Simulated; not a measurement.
# Hf4Sn4Pd4, PBE with spin-orbit coupling: a self-consistent calculation at fixed positions

Program: an electronic-structure code (development build), plane waves with its own PAW datasets. The cell is a known structure type with other elements put in, at an estimated volume. It was generated, and needn't be a real material.

## Input

Lengths are in Å, energies in eV and positions fractional. Keys for the starting density, mixing and convergence are left out.

```yaml
crystal:
  lattice:
    - [6.996521, 0.0, 0.0]
    - [0.0, 4.125498, 0.0]
    - [0.0, 0.0, 8.056115]
  atoms:
    - { symbol: Hf, position: [0.0274, 0.25, 0.1815] }
    - { symbol: Hf, position: [0.4726, 0.75, 0.6815] }
    - { symbol: Hf, position: [0.5274, 0.25, 0.3185] }
    - { symbol: Hf, position: [0.9726, 0.75, 0.8185] }
    - { symbol: Sn, position: [0.7645, 0.25, 0.6312] }
    - { symbol: Sn, position: [0.7355, 0.75, 0.1312] }
    - { symbol: Sn, position: [0.2645, 0.25, 0.8688] }
    - { symbol: Sn, position: [0.2355, 0.75, 0.3688] }
    - { symbol: Pd, position: [0.1426, 0.25, 0.559] }
    - { symbol: Pd, position: [0.3574, 0.75, 0.059] }
    - { symbol: Pd, position: [0.6426, 0.25, 0.941] }
    - { symbol: Pd, position: [0.8574, 0.75, 0.441] }
kpoints:
  mp_grid: { grid: [3, 4, 3], shift: [0.0, 0.0, 0.5] }
magnetization:
  noncollinear: true
  spin_orbit: true
scf:
  occupations: { method: fermi_dirac }
hamiltonian:
  pseudopotentials: { kind: paw_fr }
  xc: pbe
basis:
  ecutwfc: 420
```

## Result

- Free energy: -114971.4725 eV per cell, -9580.9560 eV per atom (its zero depends on the PAW datasets)
- Energy extrapolated to zero smearing: -114971.4092 eV per cell
- Valence electrons: 232
- k-points at the start of the run: 12
- Spin: spinor wavefunctions, with every site's spin moment under 0.01 μB

Electrons near each atom are the smooth valence density's integral over a sphere (radii in Å: Hf 1.40, Sn 1.40, Pd 1.40). The spheres may overlap, only waves up to 11 Å⁻¹ are summed, and the values aren't ionic charges.

| Atom | Electrons |
|---|---|
| Hf 1 | 23.83 |
| Hf 2 | 23.83 |
| Hf 3 | 23.83 |
| Hf 4 | 23.83 |
| Sn 5 | 12.64 |
| Sn 6 | 12.64 |
| Sn 7 | 12.64 |
| Sn 8 | 12.64 |
| Pd 9 | 17.43 |
| Pd 10 | 17.43 |
| Pd 11 | 17.43 |
| Pd 12 | 17.43 |

Long-wave Fourier components of the smooth valence density, as the integral over the cell of the density times exp(-iG·r), in electrons:

| h k l | d, Å | Re | Im |
|---|---|---|---|
| 1 0 1 | 5.282 | -2.12 | 0.00 |
| 1 0 -1 | 5.282 | -2.12 | 0.00 |
| 0 0 2 | 4.028 | -14.7 | 0.00 |
| 0 1 1 | 3.672 | -23.3 | 0.00 |
| 0 1 -1 | 3.672 | 23.3 | 0.00 |
| 2 0 0 | 3.498 | 23.8 | 0.00 |
| 1 0 2 | 3.491 | -0.56 | 0.00 |
| 1 0 -2 | 3.491 | 0.56 | 0.00 |
| 1 1 1 | 3.251 | 7.24 | 0.00 |
| 1 1 -1 | 3.251 | 7.24 | 0.00 |
| 1 -1 1 | 3.251 | -7.24 | 0.00 |
| 1 -1 -1 | 3.251 | -7.24 | 0.00 |
| 2 0 1 | 3.209 | -9.43 | 0.00 |
| 2 0 -1 | 3.209 | 9.43 | 0.00 |

This state isn't known to be the ground state.
